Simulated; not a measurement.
# Yb2S2Ge2, r2SCAN with spin-orbit coupling: a self-consistent calculation at fixed positions

Program: an electronic-structure code (development build), plane waves with its own PAW datasets. The cell is a known structure type with other elements put in, at an estimated volume. It was generated, and needn't be a real material.

## Input

Lengths are in Å, energies in eV and positions fractional. Keys for the starting density, mixing and convergence are left out.

```yaml
crystal:
  lattice:
    - [4.274658, 0.0, 0.0]
    - [-2.137329, 3.701967, 0.0]
    - [0.0, 0.0, 7.676525]
  atoms:
    - { symbol: Yb, position: [0.0, 0.0, 0.25] }
    - { symbol: Yb, position: [0.0, 0.0, 0.75] }
    - { symbol: S, position: [0.3333, 0.6667, 0.044] }
    - { symbol: S, position: [0.6666, 0.3333, 0.544] }
    - { symbol: Ge, position: [0.3333, 0.6667, 0.48] }
    - { symbol: Ge, position: [0.6666, 0.3333, 0.98] }
kpoints:
  mp_grid: { grid: [5, 5, 3], shift: [0.0, 0.0, 0.5] }
magnetization:
  noncollinear: true
  spin_orbit: true
scf:
  occupations: { method: fermi_dirac }
hamiltonian:
  pseudopotentials: { kind: paw_fr }
  xc: r2scan
basis:
  ecutwfc: 500
```

## Result

- Free energy: -37978.6466 eV per cell, -6329.7744 eV per atom (its zero depends on the PAW datasets)
- Energy extrapolated to zero smearing: -37978.5363 eV per cell
- Valence electrons: 88
- k-points at the start of the run: 24
- Spin: spinor wavefunctions, with every site's spin moment under 0.01 μB

Electrons near each atom are the smooth valence density's integral over a sphere (radii in Å: Yb 1.40, S 1.32, Ge 1.40). The spheres may overlap, only waves up to 11 Å⁻¹ are summed, and the values aren't ionic charges.

| Atom | Electrons |
|---|---|
| Yb 1 | 22.01 |
| Yb 2 | 22.01 |
| S 3 | 5.41 |
| S 4 | 5.41 |
| Ge 5 | 13.00 |
| Ge 6 | 13.00 |

Long-wave Fourier components of the smooth valence density, as its integral over the cell times exp(-iG·r), in electrons:

| h k l | d, Å | Re | Im |
|---|---|---|---|
| 0 0 2 | 3.838 | -9.87 | 1.58 |
| 0 1 0 | 3.702 | 22.2 | 0.00 |
| 1 0 0 | 3.702 | 22.2 | 0.00 |
| 1 -1 0 | 3.702 | 22.2 | 0.00 |
| 0 1 1 | 3.334 | 3.68 | -12.5 |
| 0 1 -1 | 3.334 | -3.68 | -12.5 |
| 1 0 1 | 3.334 | -3.68 | 12.5 |
| 1 0 -1 | 3.334 | 3.68 | 12.5 |
| 1 -1 1 | 3.334 | 3.68 | -12.5 |
| 1 -1 -1 | 3.334 | -3.68 | -12.5 |
| 0 1 2 | 2.665 | -40.9 | -1.17 |
| 0 1 -2 | 2.665 | -40.9 | 1.17 |
| 1 0 2 | 2.665 | -40.9 | -1.17 |
| 1 0 -2 | 2.665 | -40.9 | 1.17 |

This state isn't known to be the ground state.
